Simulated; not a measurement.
# ScPd2B2, r2SCAN: a self-consistent calculation at fixed positions

Program: an electronic-structure code (development build), plane waves with its own PAW datasets. The cell is a known structure type with other elements put in, then strained and with its atoms displaced. It was generated, and needn't be a real material.

## Input

Lengths are in Å, energies in eV and positions fractional. Keys for the starting density, mixing and convergence are left out.

```yaml
crystal:
  lattice:
    - [0.010266, 3.517345, -0.009076]
    - [3.490418, 0.010266, 0.023283]
    - [1.720613, 1.775395, -4.457389]
  atoms:
    - { symbol: Sc, position: [0.997331, 0.97164, 0.004831] }
    - { symbol: Pd, position: [0.766349, 0.271202, 0.487008] }
    - { symbol: Pd, position: [0.251478, 0.739627, 0.491057] }
    - { symbol: B, position: [0.392461, 0.395914, 0.23453] }
    - { symbol: B, position: [0.596059, 0.630626, 0.747936] }
kpoints:
  mp_grid: { grid: [6, 6, 4], shift: [0.0, 0.0, 0.0] }
magnetization:
  spin_polarized: false
scf:
  occupations: { method: fermi_dirac }
  lower_state_search: "off"
hamiltonian:
  pseudopotentials: { kind: paw }
  xc: r2scan
basis:
  ecutwfc: 500
```

## Result

- Free energy: -16425.3965 eV per cell, -3285.0793 eV per atom (its zero depends on the PAW datasets)
- Energy extrapolated to zero smearing: -16425.3546 eV per cell
- Valence electrons: 53
- k-points at the start of the run: 76
- Spin: not polarised

Electrons near each atom are the smooth valence density's integral over a sphere (radii in Å: Sc 1.40, Pd 1.40, B 1.15). The spheres may overlap, only waves up to 11 Å⁻¹ are summed, and the values aren't ionic charges.

| Atom | Electrons |
|---|---|
| Sc 1 | 9.77 |
| Pd 2 | 18.40 |
| Pd 3 | 18.42 |
| B 4 | 3.23 |
| B 5 | 3.16 |

Long-wave Fourier components of the smooth valence density, as its integral over the cell times exp(-iG·r), in electrons:

| h k l | d, Å | Re | Im |
|---|---|---|---|
| 0 0 1 | 4.464 | -20.6 | -2.26 |
| 1 0 1 | 3.278 | 3.99 | -0.29 |
| 1 0 0 | 3.267 | 5.42 | -0.05 |
| 0 1 0 | 3.265 | 1.89 | 1.51 |
| 0 1 1 | 3.236 | 6.62 | 1.16 |
| 1 1 1 | 2.485 | -12.3 | 1.29 |
| 1 -1 0 | 2.470 | -12.4 | -0.17 |
| 0 1 -1 | 2.280 | 7.63 | 0.65 |
| 1 0 2 | 2.278 | 6.31 | -0.01 |
| 1 0 -1 | 2.266 | 4.57 | 0.34 |
| 0 1 2 | 2.250 | 4.42 | 0.45 |
| 0 0 2 | 2.232 | 20.1 | 1.91 |
| 1 1 0 | 2.176 | 21.0 | -0.62 |
| 1 -1 1 | 2.174 | 20.9 | -0.11 |

This state isn't known to be the ground state.
